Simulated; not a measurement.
# Si4Hf4Pt4, PBE: a self-consistent calculation at fixed positions

Program: an electronic-structure code (development build), plane waves with its own PAW datasets. The cell is strained, with displaced atoms. It was generated, and needn't be a real material.

## Input

Lengths are in Å, energies in eV and positions fractional. Keys for the starting density, mixing and convergence are left out.

```yaml
crystal:
  lattice:
    - [6.589344, -0.000296, 0.029697]
    - [-0.000176, 3.937695, -0.02772]
    - [0.034037, -0.053583, 7.577592]
  atoms:
    - { symbol: Si, position: [0.757038, 0.251927, 0.632238] }
    - { symbol: Si, position: [0.753823, 0.764509, 0.133301] }
    - { symbol: Si, position: [0.255849, 0.300847, 0.89123] }
    - { symbol: Si, position: [0.269004, 0.701062, 0.382018] }
    - { symbol: Hf, position: [0.025436, 0.285109, 0.191247] }
    - { symbol: Hf, position: [0.457201, 0.762323, 0.673062] }
    - { symbol: Hf, position: [0.522091, 0.242468, 0.305887] }
    - { symbol: Hf, position: [0.972409, 0.739333, 0.823166] }
    - { symbol: Pt, position: [0.125226, 0.251922, 0.559492] }
    - { symbol: Pt, position: [0.357842, 0.723389, 0.063861] }
    - { symbol: Pt, position: [0.633193, 0.282913, 0.933999] }
    - { symbol: Pt, position: [0.865969, 0.748112, 0.42453] }
kpoints:
  mp_grid: { grid: [3, 5, 3], shift: [0.0, 0.0, 0.0] }
magnetization:
  spin_polarized: false
scf:
  occupations: { method: fermi_dirac }
  lower_state_search: "off"
hamiltonian:
  pseudopotentials: { kind: paw }
  xc: pbe
basis:
  ecutwfc: 420
```

## Result

- Free energy: -115532.0549 eV per cell, -9627.6712 eV per atom (its zero depends on the PAW datasets)
- Energy extrapolated to zero smearing: -115532.0149 eV per cell
- Valence electrons: 192
- k-points at the start of the run: 23
- Spin: not polarised

Electrons near each atom are the smooth valence density's integral over a sphere (radii in Å: Si 1.40, Hf 1.40, Pt 1.40). The spheres may overlap, only waves up to 11 Å⁻¹ are summed, and the values aren't ionic charges.

| Atom | Electrons |
|---|---|
| Si 1 | 3.79 |
| Si 2 | 3.92 |
| Si 3 | 4.04 |
| Si 4 | 3.97 |
| Hf 5 | 24.08 |
| Hf 6 | 23.99 |
| Hf 7 | 24.07 |
| Hf 8 | 23.99 |
| Pt 9 | 17.23 |
| Pt 10 | 17.36 |
| Pt 11 | 17.24 |
| Pt 12 | 17.26 |

Long-wave Fourier components of the smooth valence density, as the integral over the cell of the density times exp(-iG·r), in electrons:

| h k l | d, Å | Re | Im |
|---|---|---|---|
| 0 0 1 | 7.577 | 0.25 | -3.65 |
| 1 0 0 | 6.589 | 1.37 | -2.64 |
| 1 0 1 | 4.994 | 0.14 | 1.32 |
| 1 0 -1 | 4.950 | -2.28 | 1.40 |
| 0 1 0 | 3.937 | -9.65 | 0.50 |
| 0 0 2 | 3.788 | -18.0 | 0.89 |
| 0 1 -1 | 3.514 | 38.1 | -2.96 |
| 0 1 1 | 3.474 | -51.8 | 2.84 |
| 1 1 0 | 3.380 | -2.87 | 1.69 |
| 1 -1 0 | 3.380 | -6.69 | 0.28 |
| 1 0 2 | 3.297 | -30.8 | 3.80 |
| 2 0 0 | 3.295 | 57.8 | 5.21 |
| 1 0 -2 | 3.272 | 30.1 | -5.96 |
| 1 -1 1 | 3.106 | -18.0 | -5.15 |

This state isn't known to be the ground state.
